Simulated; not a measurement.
# LaIr3B2, PBE with spin-orbit coupling: a self-consistent calculation at fixed positions

Program: an electronic-structure code (development build), plane waves with its own PAW datasets. The cell matches entry 1510723 of the Crystallography Open Database, at 1.017 times its volume per atom.

## Input

Lengths are in Å, energies in eV and positions fractional. Keys for the starting density, mixing and convergence are left out.

```yaml
crystal:
  lattice:
    - [5.574278, 0.0, 0.0]
    - [-2.787139, 4.827468, 0.0]
    - [0.0, 0.0, 3.133583]
  atoms:
    - { symbol: La, position: [0.0, 0.0, 0.0] }
    - { symbol: Ir, position: [0.5, 0.0, 0.5], spin: 1, spin_axis: [0.0, 0.0, 1.0] }
    - { symbol: Ir, position: [0.5, 0.5, 0.5], spin: 1, spin_axis: [0.0, 0.0, 1.0] }
    - { symbol: Ir, position: [0.0, 0.5, 0.5], spin: 1, spin_axis: [0.0, 0.0, 1.0] }
    - { symbol: B, position: [0.3333, 0.6667, 0.0] }
    - { symbol: B, position: [0.6666, 0.3333, 0.0] }
kpoints:
  mp_grid: { grid: [4, 4, 6], shift: [0.0, 0.0, 0.0] }
magnetization:
  noncollinear: true
  spin_orbit: true
scf:
  occupations: { method: fermi_dirac }
hamiltonian:
  pseudopotentials: { kind: paw_fr }
  xc: pbe
basis:
  ecutwfc: 420
```

## Result

- Free energy: -42472.4720 eV per cell, -7078.7453 eV per atom (its zero depends on the PAW datasets)
- Energy extrapolated to zero smearing: -42472.4265 eV per cell
- Valence electrons: 68
- k-points at the start of the run: 40
- Spin: spinor wavefunctions, with every site's spin moment under 0.01 μB

Electrons near each atom are the smooth valence density's integral over a sphere (radii in Å: La 1.40, Ir 1.40, B 1.15). The spheres may overlap, only waves up to 11 Å⁻¹ are summed, and the values aren't ionic charges.

| Atom | Electrons |
|---|---|
| La 1 | 8.36 |
| Ir 2 | 16.23 |
| Ir 3 | 16.23 |
| Ir 4 | 16.23 |
| B 5 | 3.07 |
| B 6 | 3.07 |

Long-wave Fourier components of the smooth valence density, as its integral over the cell times exp(-iG·r), in electrons:

| h k l | d, Å | Re | Im |
|---|---|---|---|
| 0 1 0 | 4.827 | -8.66 | 0.00 |
| 1 0 0 | 4.827 | -8.66 | 0.00 |
| 1 -1 0 | 4.827 | -8.66 | 0.00 |
| 0 0 1 | 3.134 | -23.8 | 0.00 |
| 1 1 0 | 2.787 | -3.55 | 0.00 |
| 1 -2 0 | 2.787 | -3.55 | 0.00 |
| 2 -1 0 | 2.787 | -3.55 | 0.00 |
| 0 1 1 | 2.628 | 10.6 | 0.00 |
| 0 1 -1 | 2.628 | 10.6 | 0.00 |
| 1 0 1 | 2.628 | 10.6 | 0.00 |
| 1 0 -1 | 2.628 | 10.6 | 0.00 |
| 1 -1 1 | 2.628 | 10.6 | 0.00 |
| 1 -1 -1 | 2.628 | 10.6 | 0.00 |
| 0 2 0 | 2.414 | 24.6 | 0.00 |

This state isn't known to be the ground state.
